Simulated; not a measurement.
# Sr2O6IrW, a composed functional: a self-consistent calculation at fixed positions

Program: an electronic-structure code (development build), plane waves with its own PAW datasets. The cell is a known structure type with other elements put in, at an estimated volume. It was generated, and needn't be a real material.

## Input

Lengths are in Å, energies in eV and positions fractional. Keys for the starting density, mixing and convergence are left out.

```yaml
crystal:
  lattice:
    - [0.0, 4.025412, 4.025412]
    - [4.025412, 0.0, 4.025412]
    - [4.025412, 4.025412, 0.0]
  atoms:
    - { symbol: Sr, position: [0.25, 0.25, 0.25] }
    - { symbol: Sr, position: [0.75, 0.75, 0.75] }
    - { symbol: O, position: [0.75, 0.25, 0.25] }
    - { symbol: O, position: [0.25, 0.75, 0.25] }
    - { symbol: O, position: [0.25, 0.75, 0.75] }
    - { symbol: O, position: [0.75, 0.25, 0.75] }
    - { symbol: O, position: [0.25, 0.25, 0.75] }
    - { symbol: O, position: [0.75, 0.75, 0.25] }
    - { symbol: Ir, position: [0.0, 0.0, 0.0] }
    - { symbol: W, position: [0.5, 0.5, 0.5] }
kpoints:
  mp_grid: { grid: [4, 4, 4], shift: [0.0, 0.0, 0.0] }
magnetization:
  spin_polarized: false
scf:
  occupations: { method: fermi_dirac }
  lower_state_search: "off"
hamiltonian:
  pseudopotentials: { kind: paw }
  xc: { exchange: r2scan, correlation: pbesol }
basis:
  ecutwfc: 500
```

## Result

- Free energy: -32922.4781 eV per cell, -3292.2478 eV per atom (its zero depends on the PAW datasets)
- Energy extrapolated to zero smearing: -32922.3796 eV per cell
- Valence electrons: 87
- k-points at the start of the run: 8
- Spin: not polarised

Electrons near each atom are the smooth valence density's integral over a sphere (radii in Å: Sr 1.40, O 0.95, Ir 1.40, W 1.40). The spheres may overlap, only waves up to 11 Å⁻¹ are summed, and the values aren't ionic charges.

| Atom | Electrons |
|---|---|
| Sr 1 | 7.99 |
| Sr 2 | 7.99 |
| O 3 | 5.79 |
| O 4 | 5.79 |
| O 5 | 5.79 |
| O 6 | 5.79 |
| O 7 | 5.79 |
| O 8 | 5.79 |
| Ir 9 | 16.45 |
| W 10 | 12.84 |

Long-wave Fourier components of the smooth valence density, as its integral over the cell times exp(-iG·r), in electrons:

| h k l | d, Å | Re | Im |
|---|---|---|---|
| 0 0 1 | 4.648 | 3.01 | 0.00 |
| 0 1 0 | 4.648 | 3.01 | 0.00 |
| 1 0 0 | 4.648 | 3.01 | 0.00 |
| 1 1 1 | 4.648 | 3.01 | 0.00 |
| 0 1 1 | 4.025 | 19.6 | 0.00 |
| 1 0 1 | 4.025 | 19.6 | 0.00 |
| 1 1 0 | 4.025 | 19.6 | 0.00 |
| 0 1 -1 | 2.846 | 16.0 | 0.00 |
| 1 0 -1 | 2.846 | 16.0 | 0.00 |
| 1 1 2 | 2.846 | 16.0 | 0.00 |
| 1 -1 0 | 2.846 | 16.0 | 0.00 |
| 1 2 1 | 2.846 | 16.0 | 0.00 |
| 2 1 1 | 2.846 | 16.0 | 0.00 |
| 0 1 2 | 2.427 | 2.32 | 0.00 |

This state isn't known to be the ground state.
